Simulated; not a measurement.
# Pd4Lu4Pb2, LDA: a self-consistent calculation at fixed positions

Program: an electronic-structure code (development build), plane waves with its own PAW datasets. The cell matches entry 1532880 of the Crystallography Open Database, at 1.021 times its volume per atom.

## Input

Lengths are in Å, energies in eV and positions fractional. Keys for the starting density, mixing and convergence are left out.

```yaml
crystal:
  lattice:
    - [7.746618, 0.0, 0.0]
    - [0.0, 7.746618, 0.0]
    - [0.0, 0.0, 3.584711]
  atoms:
    - { symbol: Pd, position: [0.3717, 0.8717, 0.0] }
    - { symbol: Pd, position: [0.1283, 0.3717, 0.0] }
    - { symbol: Pd, position: [0.6283, 0.1283, 0.0] }
    - { symbol: Pd, position: [0.8717, 0.6283, 0.0] }
    - { symbol: Lu, position: [0.1684, 0.6684, 0.5] }
    - { symbol: Lu, position: [0.3316, 0.1684, 0.5] }
    - { symbol: Lu, position: [0.8316, 0.3316, 0.5] }
    - { symbol: Lu, position: [0.6684, 0.8316, 0.5] }
    - { symbol: Pb, position: [0.0, 0.0, 0.0] }
    - { symbol: Pb, position: [0.5, 0.5, 0.0] }
kpoints:
  mp_grid: { grid: [3, 3, 5], shift: [0.5, 0.5, 0.5] }
magnetization:
  spin_polarized: false
scf:
  occupations: { method: fermi_dirac }
  lower_state_search: "off"
hamiltonian:
  pseudopotentials: { kind: paw }
  xc: lda
basis:
  ecutwfc: 420
```

## Result

- Free energy: -108563.3969 eV per cell, -10856.3397 eV per atom (its zero depends on the PAW datasets)
- Energy extrapolated to zero smearing: -108563.3208 eV per cell
- Valence electrons: 200
- k-points at the start of the run: 9
- Spin: not polarised

Electrons near each atom are the smooth valence density's integral over a sphere (radii in Å: Pd 1.40, Lu 1.40, Pb 1.40). The spheres may overlap, only waves up to 11 Å⁻¹ are summed, and the values aren't ionic charges.

| Atom | Electrons |
|---|---|
| Pd 1 | 17.39 |
| Pd 2 | 17.39 |
| Pd 3 | 17.39 |
| Pd 4 | 17.39 |
| Lu 5 | 22.90 |
| Lu 6 | 22.90 |
| Lu 7 | 22.90 |
| Lu 8 | 22.90 |
| Pb 9 | 12.13 |
| Pb 10 | 12.13 |

Long-wave Fourier components of the smooth valence density, as its integral over the cell times exp(-iG·r), in electrons:

| h k l | d, Å | Re | Im |
|---|---|---|---|
| 1 1 0 | 5.478 | -28.5 | 0.00 |
| 1 -1 0 | 5.478 | -28.5 | 0.00 |
| 0 2 0 | 3.873 | -23.9 | 0.00 |
| 2 0 0 | 3.873 | -23.9 | 0.00 |
| 0 0 1 | 3.585 | -4.77 | 0.00 |
| 1 2 0 | 3.464 | -17.9 | 0.00 |
| 1 -2 0 | 3.464 | 17.9 | 0.00 |
| 2 1 0 | 3.464 | 17.9 | 0.00 |
| 2 -1 0 | 3.464 | -17.9 | 0.00 |
| 1 1 1 | 2.999 | 9.17 | 0.00 |
| 1 1 -1 | 2.999 | 9.17 | 0.00 |
| 1 -1 1 | 2.999 | 9.17 | 0.00 |
| 1 -1 -1 | 2.999 | 9.17 | 0.00 |
| 2 2 0 | 2.739 | 31.2 | 0.00 |

This state isn't known to be the ground state.
